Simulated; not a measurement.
# Cl4, a composed functional: a self-consistent calculation at fixed positions

Program: an electronic-structure code (development build), plane waves with its own PAW datasets. The cell is a known structure type with other elements put in, at an estimated volume. It was generated, and needn't be a real material.

## Input

Lengths are in Å, energies in eV and positions fractional. Keys for the starting density, mixing and convergence are left out.

```yaml
crystal:
  lattice:
    - [6.089512, 0.0, 0.0]
    - [-3.044756, 5.273676, 0.0]
    - [0.0, 0.0, 9.929673]
  atoms:
    - { symbol: Cl, position: [0.33333, 0.66667, 0.123] }
    - { symbol: Cl, position: [0.66666, 0.33333, 0.623] }
    - { symbol: Cl, position: [0.33333, 0.66667, 0.377] }
    - { symbol: Cl, position: [0.66667, 0.33334, 0.877] }
kpoints:
  mp_grid: { grid: [4, 4, 2], shift: [0.0, 0.0, 0.5] }
magnetization:
  spin_polarized: false
scf:
  occupations: { method: fermi_dirac }
  lower_state_search: "off"
hamiltonian:
  pseudopotentials: { kind: paw }
  xc: { exchange: r2scan, correlation: pbesol }
basis:
  ecutwfc: 500
```

## Result

- Free energy: -4343.1298 eV per cell, -1085.7824 eV per atom (its zero depends on the PAW datasets)
- Energy extrapolated to zero smearing: -4343.1232 eV per cell
- Valence electrons: 28
- k-points at the start of the run: 4
- Spin: not polarised

Electrons near each atom are the smooth valence density's integral over a sphere (radii in Å: Cl 1.28). The spheres may overlap, only waves up to 11 Å⁻¹ are summed, and the values aren't ionic charges.

| Atom | Electrons |
|---|---|
| Cl 1 | 5.88 |
| Cl 2 | 5.88 |
| Cl 3 | 5.88 |
| Cl 4 | 5.88 |

Long-wave Fourier components of the smooth valence density, as its integral over the cell times exp(-iG·r), in electrons:

| h k l | d, Å | Re | Im |
|---|---|---|---|
| 0 1 0 | 5.274 | -10.9 | 0.00 |
| 1 0 0 | 5.274 | -10.9 | 0.00 |
| 1 -1 0 | 5.274 | -10.9 | 0.00 |
| 0 0 2 | 4.965 | 0.40 | 0.00 |
| 0 1 1 | 4.657 | 12.5 | 0.00 |
| 0 1 -1 | 4.657 | -12.5 | 0.00 |
| 1 0 1 | 4.657 | -12.5 | 0.00 |
| 1 0 -1 | 4.657 | 12.5 | 0.00 |
| 1 -1 1 | 4.657 | 12.5 | 0.00 |
| 1 -1 -1 | 4.657 | -12.5 | 0.00 |
| 0 1 2 | 3.615 | -0.14 | 0.00 |
| 0 1 -2 | 3.615 | -0.14 | 0.00 |
| 1 0 2 | 3.615 | -0.14 | 0.00 |
| 1 0 -2 | 3.615 | -0.14 | 0.00 |

This state isn't known to be the ground state.
